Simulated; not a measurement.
# O6Cr2, r2SCAN +U: a self-consistent calculation at fixed positions

Program: an electronic-structure code (development build), plane waves with its own PAW datasets. The cell is strained, with displaced atoms. It was generated, and needn't be a real material.

## Input

Lengths are in Å, energies in eV and positions fractional. Keys for the starting density, mixing and convergence are left out.

```yaml
crystal:
  lattice:
    - [2.38417874, 4.1253501, 0.0457219]
    - [2.44141804, -4.15738458, -0.03397988]
    - [-0.01408111, -0.05349156, -5.71206227]
  atoms:
    - { symbol: O, position: [0.14260907, 0.46097554, 0.74043606] }
    - { symbol: O, position: [0.46571587, 0.15086616, 0.25040244] }
    - { symbol: Cr, position: [0.89365033, 0.09221073, 0.75168581] }
    - { symbol: Cr, position: [0.1162152, 0.89677397, 0.24412404] }
    - { symbol: O, position: [0.89135207, 0.89847248, 0.00023959] }
    - { symbol: O, position: [0.88783707, 0.88675686, 0.49659774] }
    - { symbol: O, position: [0.65199555, 0.18811652, 0.75958186] }
    - { symbol: O, position: [0.19596913, 0.65087027, 0.25050184] }
kpoints:
  mp_grid: { grid: [4, 4, 3], shift: [0.0, 0.5, 0.0] }
magnetization:
  spin_polarized: false
scf:
  occupations: { method: fermi_dirac }
  lower_state_search: "off"
hamiltonian:
  pseudopotentials: { kind: paw }
  xc: r2scan
  hubbard:
    projectors: all-electron-ortho-atomic
    sites: [{ species: Cr, l: d, u: 5.82, j: 0.42 }]
basis:
  ecutwfc: 500
```

## Result

- Free energy: -10157.9083 eV per cell, -1269.7385 eV per atom (its zero depends on the PAW datasets)
- Energy extrapolated to zero smearing: -10157.9083 eV per cell
- Valence electrons: 64
- k-points at the start of the run: 24
- Spin: not polarised

Electrons near each atom are the smooth valence density's integral over a sphere (radii in Å: O 0.95, Cr 1.40). The spheres may overlap, only waves up to 11 Å⁻¹ are summed, and the values aren't ionic charges.

| Atom | Electrons |
|---|---|
| O 1 | 5.71 |
| O 2 | 5.83 |
| Cr 3 | 17.49 |
| Cr 4 | 17.71 |
| O 5 | 5.85 |
| O 6 | 5.75 |
| O 7 | 5.98 |
| O 8 | 6.06 |

Eigenvalues of the Hubbard occupation matrices (for one spin):

- Cr 3 3d: 0.38 0.41 0.42 0.43 0.49
- Cr 4 3d: 0.40 0.41 0.42 0.43 0.49

Long-wave Fourier components of the smooth valence density, as the integral over the cell of the density times exp(-iG·r), in electrons:

| h k l | d, Å | Re | Im |
|---|---|---|---|
| 0 0 1 | 5.711 | 0.51 | -0.10 |
| 0 1 0 | 4.194 | 22.6 | 1.07 |
| 1 0 0 | 4.145 | 21.3 | 0.35 |
| 1 -1 0 | 4.141 | 1.76 | 0.11 |
| 0 1 1 | 3.389 | 17.8 | -2.91 |
| 1 -1 -1 | 3.383 | 25.1 | -1.28 |
| 1 0 -1 | 3.377 | 18.2 | -3.44 |
| 0 1 -1 | 3.372 | -15.8 | 2.28 |
| 1 0 1 | 3.333 | -17.9 | 3.84 |
| 1 -1 1 | 3.322 | -24.9 | 0.65 |
| 0 0 2 | 2.856 | -26.0 | -0.24 |
| 1 1 0 | 2.413 | 15.5 | 18.4 |
| 1 -2 0 | 2.410 | 5.23 | -12.1 |
| 2 -1 0 | 2.382 | 3.75 | 13.5 |

This state isn't known to be the ground state. Spin polarisation was switched off, and a magnetic state may lie much lower.
